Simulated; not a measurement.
# La2Si4Al2, a composed functional: a self-consistent calculation at fixed positions

Program: an electronic-structure code (development build), plane waves with its own PAW datasets. The cell is a slab in vacuum. It was generated, and needn't be a real material.

## Input

Lengths are in Å, energies in eV and positions fractional. Keys for the starting density, mixing and convergence are left out.

```yaml
crystal:
  lattice:
    - [12.29725, 0.0, 0.0]
    - [0.762299, -4.134001, 0.0]
    - [0.0, 0.0, 13.614085]
  atoms:
    - { symbol: La, position: [0.20056, 0.035343, 0.034597] }
    - { symbol: La, position: [0.84781, 0.251609, 0.127163] }
    - { symbol: Si, position: [0.049452, 0.639236, 0.1602] }
    - { symbol: Si, position: [0.085005, 0.100208, 0.24885] }
    - { symbol: Si, position: [0.388205, 0.442522, 0.071418] }
    - { symbol: Si, position: [0.668544, 0.812049, 0.081375] }
    - { symbol: Al, position: [0.580455, 0.345295, 0.012125] }
    - { symbol: Al, position: [0.460553, 0.926054, 0.143864] }
kpoints:
  mp_grid: { grid: [2, 4, 1], shift: [0.0, 0.5, 0.0] }
magnetization:
  spin_polarized: false
scf:
  occupations: { method: cold, width: 0.2819 }
  lower_state_search: "off"
hamiltonian:
  pseudopotentials: { kind: paw }
  xc: { exchange: { b88: 0.19, slater: 0.81 }, correlation: lda }
basis:
  ecutwfc: 420
```

## Result

- Free energy: -15757.7441 eV per cell, -1969.7180 eV per atom (its zero depends on the PAW datasets)
- Energy extrapolated to zero smearing: -15757.7217 eV per cell
- Valence electrons: 44
- k-points at the start of the run: 4
- Spin: not polarised

Electrons near each atom are the smooth valence density's integral over a sphere (radii in Å: La 1.40, Si 1.40, Al 1.40). The spheres may overlap, only waves up to 11 Å⁻¹ are summed, and the values aren't ionic charges.

| Atom | Electrons |
|---|---|
| La 1 | 8.17 |
| La 2 | 8.15 |
| Si 3 | 3.19 |
| Si 4 | 3.07 |
| Si 5 | 3.34 |
| Si 6 | 3.27 |
| Al 7 | 2.00 |
| Al 8 | 1.98 |

Long-wave Fourier components of the smooth valence density, as its integral over the cell times exp(-iG·r), in electrons:

| h k l | d, Å | Re | Im |
|---|---|---|---|
| 0 0 1 | 13.614 | 30.5 | -22.6 |
| 1 0 0 | 12.093 | 6.03 | -2.95 |
| 1 0 1 | 9.041 | 1.66 | -8.94 |
| 1 0 -1 | 9.041 | -0.06 | 3.97 |
| 0 0 2 | 6.807 | 8.54 | -23.2 |
| 2 0 0 | 6.047 | -3.72 | -1.72 |
| 1 0 2 | 5.932 | -2.25 | -7.27 |
| 1 0 -2 | 5.932 | -7.91 | -0.81 |
| 2 0 1 | 5.526 | -4.78 | -1.61 |
| 2 0 -1 | 5.526 | -6.52 | 0.10 |
| 0 0 3 | 4.538 | -1.27 | -12.8 |
| 2 0 2 | 4.521 | -2.98 | 0.30 |
| 2 0 -2 | 4.521 | -10.5 | -4.32 |
| 1 0 3 | 4.249 | -2.35 | -6.07 |

This state isn't known to be the ground state.
